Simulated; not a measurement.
# V2O4, LDA with spin-orbit coupling: a self-consistent calculation at fixed positions

Program: an electronic-structure code (development build), plane waves with its own PAW datasets. The cell is a known structure type with other elements put in, then strained and with its atoms displaced. It was generated, and needn't be a real material.

## Input

Lengths are in Å, energies in eV and positions fractional. Keys for the starting density, mixing and convergence are left out.

```yaml
crystal:
  lattice:
    - [4.570343, -0.022157, 0.002322]
    - [-0.022157, 4.871883, -0.00608]
    - [0.001348, -0.003529, 2.737202]
  atoms:
    - { symbol: V, position: [0.01322, 0.046011, 0.978911], spin: 2, spin_axis: [0.00049, -0.00129, 1.0] }
    - { symbol: V, position: [0.495605, 0.490769, 0.483559], spin: 2, spin_axis: [0.00049, -0.00129, 1.0] }
    - { symbol: O, position: [0.292011, 0.310092, 0.002255] }
    - { symbol: O, position: [0.206121, 0.811002, 0.520498] }
    - { symbol: O, position: [0.684739, 0.672282, 0.986046] }
    - { symbol: O, position: [0.776409, 0.216436, 0.479108] }
kpoints:
  mp_grid: { grid: [4, 4, 7], shift: [0.5, 0.0, 0.5] }
magnetization:
  noncollinear: true
  spin_orbit: true
scf:
  occupations: { method: fermi_dirac, width: 0.0111 }
hamiltonian:
  pseudopotentials: { kind: paw_fr }
  xc: lda
basis:
  ecutwfc: 420
```

## Result

- Free energy: -7945.8226 eV per cell, -1324.3038 eV per atom (its zero depends on the PAW datasets)
- Energy extrapolated to zero smearing: -7945.8221 eV per cell
- Valence electrons: 50
- k-points at the start of the run: 112
- Spin: spinor wavefunctions
- Total spin moment of the cell: about (0.0, 0.0, 1.7) μB

Electrons near each atom are the smooth valence density's integral over a sphere (radii in Å: V 1.40, O 0.95). The spheres may overlap, only waves up to 11 Å⁻¹ are summed, and the values aren't ionic charges. The spin moments are the program's own, under a smooth weight round each atom that overlaps its neighbours', so an atom can show some of a neighbour's spin and they needn't add up to the total.

| Atom | Electrons | Spin moment (x, y, z), μB |
|---|---|---|
| V 1 | 13.23 | 0.00, 0.00, 0.78 |
| V 2 | 13.94 | 0.00, 0.00, 0.71 |
| O 3 | 5.81 | 0.00, 0.00, 0.17 |
| O 4 | 5.61 | 0.00, 0.00, 0.08 |
| O 5 | 5.68 | 0.00, 0.00, 0.12 |
| O 6 | 5.73 | 0.00, 0.00, 0.13 |

Long-wave Fourier components of the smooth valence density, as its integral over the cell times exp(-iG·r), in electrons:

| h k l | d, Å | Re | Im |
|---|---|---|---|
| 0 1 0 | 4.872 | -1.78 | -4.09 |
| 1 0 0 | 4.570 | -1.20 | -1.27 |
| 1 -1 0 | 3.349 | 18.6 | 0.50 |
| 1 1 0 | 3.318 | 19.5 | -3.66 |
| 0 0 1 | 2.737 | 0.03 | 0.52 |
| 0 2 0 | 2.436 | 1.75 | -2.50 |
| 0 1 -1 | 2.389 | 9.02 | -3.07 |
| 0 1 1 | 2.384 | 6.93 | -0.03 |
| 1 0 1 | 2.349 | 9.94 | 0.80 |
| 1 0 -1 | 2.347 | 8.67 | -2.24 |
| 2 0 0 | 2.285 | 1.27 | -2.26 |
| 1 -2 0 | 2.158 | -8.82 | 2.55 |
| 1 2 0 | 2.141 | 7.23 | -3.84 |
| 1 -1 1 | 2.122 | 12.0 | 2.77 |

This state isn't known to be the ground state.
